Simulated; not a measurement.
# LuO4Bi2Cl, PBE: a self-consistent calculation at fixed positions

Program: an electronic-structure code (development build), plane waves with its own PAW datasets. The cell is a known structure type with other elements put in, at an estimated volume. It was generated, and needn't be a real material.

## Input

Lengths are in Å, energies in eV and positions fractional. Keys for the starting density, mixing and convergence are left out.

```yaml
crystal:
  lattice:
    - [3.816275, 0.0, 0.0]
    - [0.0, 3.816275, 0.0]
    - [0.0, 0.0, 8.819169]
  atoms:
    - { symbol: Lu, position: [0.0, 0.0, 0.0] }
    - { symbol: O, position: [0.5, 0.0, 0.848] }
    - { symbol: O, position: [0.0, 0.5, 0.848] }
    - { symbol: O, position: [0.5, 0.0, 0.152] }
    - { symbol: O, position: [0.0, 0.5, 0.152] }
    - { symbol: Bi, position: [0.5, 0.5, 0.7196] }
    - { symbol: Bi, position: [0.5, 0.5, 0.2804] }
    - { symbol: Cl, position: [0.0, 0.0, 0.5] }
kpoints:
  mp_grid: { grid: [5, 5, 2], shift: [0.0, 0.0, 0.5] }
magnetization:
  spin_polarized: false
scf:
  occupations: { method: fermi_dirac }
  lower_state_search: "off"
hamiltonian:
  pseudopotentials: { kind: paw }
  xc: pbe
basis:
  ecutwfc: 420
```

## Result

- Free energy: -42880.7008 eV per cell, -5360.0876 eV per atom (its zero depends on the PAW datasets)
- Energy extrapolated to zero smearing: -42880.7008 eV per cell
- Valence electrons: 86
- k-points at the start of the run: 6
- Spin: not polarised

Electrons near each atom are the smooth valence density's integral over a sphere (radii in Å: Lu 1.40, O 0.95, Bi 1.40, Cl 1.28). The spheres may overlap, only waves up to 11 Å⁻¹ are summed, and the values aren't ionic charges.

| Atom | Electrons |
|---|---|
| Lu 1 | 22.99 |
| O 2 | 5.72 |
| O 3 | 5.72 |
| O 4 | 5.72 |
| O 5 | 5.72 |
| Bi 6 | 12.77 |
| Bi 7 | 12.77 |
| Cl 8 | 6.20 |

Long-wave Fourier components of the smooth valence density, as its integral over the cell times exp(-iG·r), in electrons:

| h k l | d, Å | Re | Im |
|---|---|---|---|
| 0 0 1 | 8.819 | 25.4 | 0.00 |
| 0 0 2 | 4.410 | -1.23 | 0.00 |
| 0 1 0 | 3.816 | 4.74 | 0.00 |
| 1 0 0 | 3.816 | 4.74 | 0.00 |
| 0 1 1 | 3.502 | 18.0 | 0.00 |
| 0 1 -1 | 3.502 | 18.0 | 0.00 |
| 1 0 1 | 3.502 | 18.0 | 0.00 |
| 1 0 -1 | 3.502 | 18.0 | 0.00 |
| 0 0 3 | 2.940 | 4.76 | 0.00 |
| 0 1 2 | 2.886 | 34.1 | 0.00 |
| 0 1 -2 | 2.886 | 34.1 | 0.00 |
| 1 0 2 | 2.886 | 34.1 | 0.00 |
| 1 0 -2 | 2.886 | 34.1 | 0.00 |
| 1 1 0 | 2.699 | 16.2 | 0.00 |

This state isn't known to be the ground state.
